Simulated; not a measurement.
# Th2Se6Mn2, PBE: a self-consistent calculation at fixed positions

Program: an electronic-structure code (development build), plane waves with its own PAW datasets. The cell is strained, with displaced atoms. It was generated, and needn't be a real material.

## Input

Lengths are in Å, energies in eV and positions fractional. Keys for the starting density, mixing and convergence are left out.

```yaml
crystal:
  lattice:
    - [4.011266, 0.030129, -0.003112]
    - [1.95781, -6.233231, -0.015065]
    - [0.007172, -0.019614, -9.144519]
  atoms:
    - { symbol: Th, position: [0.8096, 0.511838, 0.73716] }
    - { symbol: Th, position: [0.254063, 0.469179, 0.216378] }
    - { symbol: Se, position: [0.167048, 0.811678, 0.737723] }
    - { symbol: Se, position: [0.861791, 0.180125, 0.27374] }
    - { symbol: Mn, position: [0.962871, 0.98365, 0.979212] }
    - { symbol: Mn, position: [0.027084, 0.99742, 0.497343] }
    - { symbol: Se, position: [0.347786, 0.301231, 0.973899] }
    - { symbol: Se, position: [0.671094, 0.703947, 0.44818] }
    - { symbol: Se, position: [0.57066, 0.720129, 0.037222] }
    - { symbol: Se, position: [0.357394, 0.302665, 0.556406] }
kpoints:
  mp_grid: { grid: [5, 3, 2], shift: [0.0, 0.0, 0.5] }
magnetization:
  spin_polarized: false
scf:
  occupations: { method: fermi_dirac }
  lower_state_search: "off"
hamiltonian:
  pseudopotentials: { kind: paw }
  xc: pbe
basis:
  ecutwfc: 420
```

## Result

- Free energy: -67085.0792 eV per cell, -6708.5079 eV per atom (its zero depends on the PAW datasets)
- Energy extrapolated to zero smearing: -67084.8481 eV per cell
- Valence electrons: 150
- k-points at the start of the run: 15
- Spin: not polarised

Electrons near each atom are the smooth valence density's integral over a sphere (radii in Å: Th 1.40, Se 1.40, Mn 1.40). The spheres may overlap, only waves up to 11 Å⁻¹ are summed, and the values aren't ionic charges.

| Atom | Electrons |
|---|---|
| Th 1 | 8.64 |
| Th 2 | 8.76 |
| Se 3 | 15.29 |
| Se 4 | 15.28 |
| Mn 5 | 14.12 |
| Mn 6 | 14.24 |
| Se 7 | 15.31 |
| Se 8 | 15.03 |
| Se 9 | 15.13 |
| Se 10 | 15.09 |

Long-wave Fourier components of the smooth valence density, as its integral over the cell times exp(-iG·r), in electrons:

| h k l | d, Å | Re | Im |
|---|---|---|---|
| 0 0 1 | 9.144 | -1.12 | 1.30 |
| 0 1 0 | 6.248 | 5.01 | 1.54 |
| 0 1 1 | 5.169 | -14.7 | 1.78 |
| 0 1 -1 | 5.148 | 12.1 | 1.42 |
| 0 0 2 | 4.572 | 30.7 | -0.87 |
| 1 0 0 | 3.836 | 7.00 | -4.62 |
| 1 1 0 | 3.802 | 17.5 | 0.73 |
| 0 1 2 | 3.697 | 10.6 | 9.21 |
| 0 1 -2 | 3.682 | 13.0 | -5.96 |
| 1 0 1 | 3.538 | 11.8 | -1.24 |
| 1 0 -1 | 3.537 | -25.8 | -5.62 |
| 1 1 1 | 3.514 | -5.43 | 4.26 |
| 1 1 -1 | 3.507 | 7.18 | 3.79 |
| 0 2 0 | 3.124 | -23.6 | 6.18 |

This state isn't known to be the ground state.
